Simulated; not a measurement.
# V4Na, HSE06: a self-consistent calculation at fixed positions

Program: an electronic-structure code (development build), plane waves with its own PAW datasets. The cell is a known structure type with other elements put in, at an estimated volume. It was generated, and needn't be a real material.

## Input

Lengths are in Å, energies in eV and positions fractional. Keys for the starting density, mixing and convergence are left out.

```yaml
crystal:
  lattice:
    - [0.0, 4.002266, 0.0]
    - [4.002266, 0.0, 0.0]
    - [2.001133, 2.001133, -5.33257]
  atoms:
    - { symbol: V, position: [0.75, 0.25, 0.5], spin: 2.0 }
    - { symbol: V, position: [0.25, 0.75, 0.5], spin: -2.0 }
    - { symbol: Na, position: [0.0, 0.0, 0.0], spin: 0.0 }
    - { symbol: V, position: [0.3888, 0.3888, 0.2224], spin: 2.0 }
    - { symbol: V, position: [0.6112, 0.6112, 0.7776], spin: -2.0 }
kpoints:
  mp_grid: { grid: [5, 5, 4], shift: [0, 0, 0] }
magnetization:
  spin_polarized: true
scf:
  occupations: { method: fermi_dirac }
hamiltonian:
  pseudopotentials: { kind: paw }
  xc: hse06
basis:
  ecutwfc: 420
```

## Result

- Free energy: -13125.8331 eV per cell, -2625.1666 eV per atom (its zero depends on the PAW datasets)
- Energy extrapolated to zero smearing: -13125.8018 eV per cell
- Valence electrons: 61
- k-points at the start of the run: 51
- Spin: collinear
- Total spin moment of the cell: about 6.1 μB

Electrons near each atom are the smooth valence density's integral over a sphere (radii in Å: V 1.40, Na 1.40). The spheres may overlap, only waves up to 11 Å⁻¹ are summed, and the values aren't ionic charges. The spin moments are the program's own, from other spheres that don't overlap.

| Atom | Electrons | Spin moment, μB |
|---|---|---|
| V 1 | 12.30 | 2.08 |
| V 2 | 12.34 | -1.94 |
| Na 3 | 8.49 | 0.02 |
| V 4 | 12.37 | 2.25 |
| V 5 | 12.37 | 2.25 |

Long-wave Fourier components of the smooth valence density, as its integral over the cell times exp(-iG·r), in electrons:

| h k l | d, Å | Re | Im |
|---|---|---|---|
| 0 0 1 | 5.333 | -10.4 | 0.00 |
| 0 1 0 | 3.747 | -7.36 | 0.12 |
| 0 1 1 | 3.747 | -7.36 | -0.12 |
| 1 0 0 | 3.747 | -7.36 | -0.12 |
| 1 0 1 | 3.747 | -7.36 | 0.12 |
| 1 1 1 | 2.830 | 6.64 | 0.00 |
| 1 -1 0 | 2.830 | 6.64 | 0.00 |
| 0 0 2 | 2.666 | 7.23 | 0.00 |
| 0 1 2 | 2.658 | 14.0 | -0.13 |
| 0 1 -1 | 2.658 | 14.0 | 0.13 |
| 1 0 2 | 2.658 | 14.0 | 0.13 |
| 1 0 -1 | 2.658 | 14.0 | -0.13 |
| 1 1 0 | 2.500 | 22.9 | 0.00 |
| 1 1 2 | 2.500 | 22.8 | 0.00 |

This state isn't known to be the ground state.
